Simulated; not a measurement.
# Sb2Na2Ti2O, r2SCAN: a self-consistent calculation at fixed positions

Program: an electronic-structure code (development build), plane waves with its own PAW datasets. The cell is a slab in vacuum. It was generated, and needn't be a real material.

## Input

Lengths are in Å, energies in eV and positions fractional. Keys for the starting density, mixing and convergence are left out.

```yaml
crystal:
  lattice:
    - [4.277156, 0.0, 0.0]
    - [-0.175309, 4.248377, 0.0]
    - [0.0, 0.0, 18.466953]
  atoms:
    - { symbol: Sb, position: [0.227657, 0.25101, 0.113751], spin: 0.0 }
    - { symbol: Sb, position: [0.193925, 0.273844, 0.327261], spin: 0.0 }
    - { symbol: Na, position: [0.674105, 0.796503, 0.377706], spin: 0.0 }
    - { symbol: Na, position: [0.713197, 0.752593, 0.059635], spin: 0.0 }
    - { symbol: Ti, position: [0.686518, 0.295162, 0.227816], spin: 1.0 }
    - { symbol: Ti, position: [0.22733, 0.808976, 0.217683], spin: 1.0 }
    - { symbol: O, position: [0.684189, 0.770505, 0.227474], spin: 0.0 }
kpoints:
  mp_grid: { grid: [4, 4, 1], shift: [0.5, 0.5, 0.0] }
magnetization:
  spin_polarized: true
scf:
  occupations: { method: fermi_dirac, width: 0.0441 }
hamiltonian:
  pseudopotentials: { kind: paw }
  xc: r2scan
basis:
  ecutwfc: 500
```

## Result

- Free energy: -21558.1006 eV per cell, -3079.7287 eV per atom (its zero depends on the PAW datasets)
- Energy extrapolated to zero smearing: -21558.0984 eV per cell
- Valence electrons: 78
- k-points at the start of the run: 8
- Spin: collinear
- Total spin moment of the cell: about 1.5 μB

Electrons near each atom are the smooth valence density's integral over a sphere (radii in Å: Sb 1.40, Na 1.40, Ti 1.40, O 0.95). The spheres may overlap, only waves up to 11 Å⁻¹ are summed, and the values aren't ionic charges. The spin moments are the program's own, from other spheres that don't overlap.

| Atom | Electrons | Spin moment, μB |
|---|---|---|
| Sb 1 | 13.28 | -0.04 |
| Sb 2 | 13.31 | -0.04 |
| Na 3 | 8.24 | 0.00 |
| Na 4 | 8.21 | 0.00 |
| Ti 5 | 10.94 | 0.50 |
| Ti 6 | 10.98 | 0.46 |
| O 7 | 5.72 | -0.02 |

Long-wave Fourier components of the smooth valence density, as its integral over the cell times exp(-iG·r), in electrons:

| h k l | d, Å | Re | Im |
|---|---|---|---|
| 0 0 1 | 18.467 | 11.0 | -61.4 |
| 0 0 2 | 9.233 | -26.2 | -8.77 |
| 0 0 3 | 6.156 | 2.45 | 0.17 |
| 0 0 4 | 4.617 | -3.91 | -6.91 |
| 1 0 0 | 4.274 | -3.94 | -4.13 |
| 0 1 0 | 4.248 | 1.92 | -3.29 |
| 1 0 1 | 4.163 | -5.55 | 1.34 |
| 1 0 -1 | 4.163 | 4.95 | -4.32 |
| 0 1 1 | 4.140 | -5.08 | -1.67 |
| 0 1 -1 | 4.140 | 4.51 | 1.08 |
| 1 0 2 | 3.878 | -2.78 | 5.65 |
| 1 0 -2 | 3.878 | 4.61 | 4.82 |
| 0 1 2 | 3.860 | -1.67 | 5.66 |
| 0 1 -2 | 3.860 | 1.35 | 5.68 |

This state isn't known to be the ground state.
